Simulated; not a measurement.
# HSiGaCa, PBE: a self-consistent calculation at fixed positions

Program: an electronic-structure code (development build), plane waves with its own PAW datasets. The cell is strained, with displaced atoms. It was generated, and needn't be a real material.

## Input

Lengths are in Å, energies in eV and positions fractional. Keys for the starting density, mixing and convergence are left out.

```yaml
crystal:
  lattice:
    - [4.104566, -0.030542, 0.054592]
    - [-2.078734, 3.74311, -0.14881]
    - [0.063555, -0.16335, 4.753401]
  atoms:
    - { symbol: H, position: [0.631635, 0.34236, 0.902828] }
    - { symbol: Si, position: [0.363799, 0.703073, 0.44754] }
    - { symbol: Ga, position: [0.63605, 0.328449, 0.559359] }
    - { symbol: Ca, position: [0.005217, 0.984392, 0.984293] }
kpoints:
  mp_grid: { grid: [5, 5, 4], shift: [0.5, 0.5, 0.5] }
magnetization:
  spin_polarized: false
scf:
  occupations: { method: fermi_dirac }
hamiltonian:
  pseudopotentials: { kind: paw }
  xc: pbe
basis:
  ecutwfc: 420
```

## Result

- Free energy: -6252.7076 eV per cell, -1563.1769 eV per atom (its zero depends on the PAW datasets)
- Energy extrapolated to zero smearing: -6252.7050 eV per cell
- Valence electrons: 28
- k-points at the start of the run: 50
- Spin: not polarised

Electrons near each atom are the smooth valence density's integral over a sphere (radii in Å: H 0.66, Si 1.40, Ga 1.40, Ca 1.40). The spheres may overlap, only waves up to 11 Å⁻¹ are summed, and the values aren't ionic charges.

| Atom | Electrons |
|---|---|
| H 1 | 0.70 |
| Si 2 | 3.30 |
| Ga 3 | 12.32 |
| Ca 4 | 8.40 |

Long-wave Fourier components of the smooth valence density, as its integral over the cell times exp(-iG·r), in electrons:

| h k l | d, Å | Re | Im |
|---|---|---|---|
| 0 0 1 | 4.744 | -4.36 | 4.43 |
| 0 1 0 | 3.721 | 0.70 | -7.12 |
| 1 -1 0 | 3.614 | 1.69 | -9.46 |
| 1 0 0 | 3.573 | -1.82 | 6.55 |
| 0 1 -1 | 3.028 | 5.99 | 7.67 |
| 1 -1 1 | 2.954 | 12.7 | 5.22 |
| 1 0 -1 | 2.867 | 13.9 | -3.68 |
| 1 0 1 | 2.842 | 7.92 | -6.97 |
| 0 1 1 | 2.838 | 12.4 | 5.36 |
| 1 -1 -1 | 2.801 | 4.66 | 6.25 |
| 0 0 2 | 2.372 | 10.6 | -3.72 |
| 1 -2 0 | 2.135 | 11.6 | 0.25 |
| 1 1 0 | 2.111 | 11.4 | 1.90 |
| 0 1 -2 | 2.064 | 5.05 | -7.09 |

This state isn't known to be the ground state.
